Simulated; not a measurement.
# Br4Be2, a composed functional: a self-consistent calculation at fixed positions

Program: an electronic-structure code (development build), plane waves with its own PAW datasets. The cell matches entry 1526850 of the Crystallography Open Database, at 0.997 times its volume per atom.

## Input

Lengths are in Å, energies in eV and positions fractional. Keys for the starting density, mixing and convergence are left out.

```yaml
crystal:
  lattice:
    - [-2.78144737, 5.19679653, 2.76846162]
    - [2.78144737, -5.19679653, 2.76846162]
    - [2.78144737, 5.19679653, -2.76846162]
  atoms:
    - { symbol: Br, position: [0.11501, 0.2142, 0.32921] }
    - { symbol: Br, position: [0.88499, 0.7858, 0.67079] }
    - { symbol: Br, position: [0.38499, 0.7142, 0.09919] }
    - { symbol: Br, position: [0.61501, 0.2858, 0.90081] }
    - { symbol: Be, position: [0.25, 0.25, 0.0] }
    - { symbol: Be, position: [0.75, 0.75, 0.0] }
kpoints:
  mp_grid: { grid: [4, 5, 4], shift: [0.5, 0.0, 0.0] }
magnetization:
  spin_polarized: false
scf:
  occupations: { method: fermi_dirac, width: 0.1296 }
  lower_state_search: "off"
hamiltonian:
  pseudopotentials: { kind: paw }
  xc: { exchange: r2scan, correlation: pbe }
basis:
  ecutwfc: 500
```

## Result

- Free energy: -11363.7376 eV per cell, -1893.9563 eV per atom (its zero depends on the PAW datasets)
- Energy extrapolated to zero smearing: -11363.7376 eV per cell
- Valence electrons: 32
- k-points at the start of the run: 40
- Spin: not polarised

Electrons near each atom are the smooth valence density's integral over a sphere (radii in Å: Br 1.40, Be 1.31). The spheres may overlap, only waves up to 11 Å⁻¹ are summed, and the values aren't ionic charges.

| Atom | Electrons |
|---|---|
| Br 1 | 6.23 |
| Br 2 | 6.23 |
| Br 3 | 6.23 |
| Br 4 | 6.23 |
| Be 5 | 2.20 |
| Be 6 | 2.20 |

Long-wave Fourier components of the smooth valence density, as its integral over the cell times exp(-iG·r), in electrons:

| h k l | d, Å | Re | Im |
|---|---|---|---|
| 1 -1 1 | 5.197 | 5.06 | 0.00 |
| 0 0 1 | 4.905 | 5.60 | 0.00 |
| 1 -1 0 | 4.905 | 5.60 | 0.00 |
| 0 1 -2 | 3.132 | -12.0 | 0.00 |
| 1 0 1 | 3.132 | -12.0 | 0.00 |
| 1 -2 1 | 3.132 | 12.0 | 0.00 |
| 2 -1 0 | 3.132 | 12.0 | 0.00 |
| 1 -1 2 | 2.941 | -0.66 | 0.00 |
| 2 -2 1 | 2.941 | -0.66 | 0.00 |
| 1 -1 -1 | 2.781 | -7.88 | 0.00 |
| 1 1 -1 | 2.768 | 9.19 | 0.00 |
| 2 -2 2 | 2.598 | -7.34 | 0.00 |
| 0 0 2 | 2.452 | -0.47 | 0.00 |
| 2 -2 0 | 2.452 | -0.47 | 0.00 |

This state isn't known to be the ground state.
